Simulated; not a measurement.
# SbTe, a composed functional: a self-consistent calculation at fixed positions

Program: an electronic-structure code (development build), plane waves with its own PAW datasets. The cell is a known structure type with other elements put in, then strained and with its atoms displaced. It was generated, and needn't be a real material.

## Input

Lengths are in Å, energies in eV and positions fractional. Keys for the starting density, mixing and convergence are left out.

```yaml
crystal:
  lattice:
    - [0.002221, 3.329878, 3.213199]
    - [3.238752, 0.04232, 3.173101]
    - [3.212307, 3.263335, 0.068764]
  atoms:
    - { symbol: Sb, position: [0.983528, 0.995388, 0.015461] }
    - { symbol: Te, position: [0.584755, 0.512343, 0.484534] }
kpoints:
  mp_grid: { grid: [5, 5, 5], shift: [0.0, 0.0, 0.0] }
magnetization:
  spin_polarized: false
scf:
  occupations: { method: fermi_dirac, width: 0.1423 }
  lower_state_search: "off"
hamiltonian:
  pseudopotentials: { kind: paw }
  xc:
    exchange: { pbe: { weight: 1.0, kappa: 0.852, mu: 0.1297 } }
    correlation: { pbe: { weight: 1.0, beta: 0.0359 } }
basis:
  ecutwfc: 420
```

## Result

- Free energy: -13333.8958 eV per cell, -6666.9479 eV per atom (its zero depends on the PAW datasets)
- Energy extrapolated to zero smearing: -13333.8377 eV per cell
- Valence electrons: 31
- k-points at the start of the run: 63
- Spin: not polarised

Electrons near each atom are the smooth valence density's integral over a sphere (radii in Å: Sb 1.40, Te 1.40). The spheres may overlap, only waves up to 11 Å⁻¹ are summed, and the values aren't ionic charges.

| Atom | Electrons |
|---|---|
| Sb 1 | 12.96 |
| Te 2 | 14.03 |

Long-wave Fourier components of the smooth valence density, as the integral over the cell of the density times exp(-iG·r), in electrons:

| h k l | d, Å | Re | Im |
|---|---|---|---|
| 1 1 1 | 3.760 | 0.71 | 5.78 |
| 1 0 0 | 3.756 | 0.77 | 6.66 |
| 0 1 0 | 3.694 | -0.66 | 1.15 |
| 0 0 1 | 3.654 | -0.68 | -2.05 |
| 1 0 1 | 3.274 | 18.5 | -4.19 |
| 0 1 1 | 3.224 | 19.2 | -0.44 |
| 1 1 0 | 3.157 | 17.2 | -4.43 |
| 2 1 1 | 2.312 | 10.4 | -5.25 |
| 1 -1 0 | 2.306 | 13.3 | -2.63 |
| 1 1 2 | 2.288 | 13.3 | -3.28 |
| 1 2 1 | 2.266 | 12.6 | -3.47 |
| 1 0 -1 | 2.246 | 12.2 | -2.75 |
| 0 1 -1 | 2.235 | 13.4 | -0.37 |
| 2 0 1 | 1.986 | 2.43 | 5.53 |

This state isn't known to be the ground state.
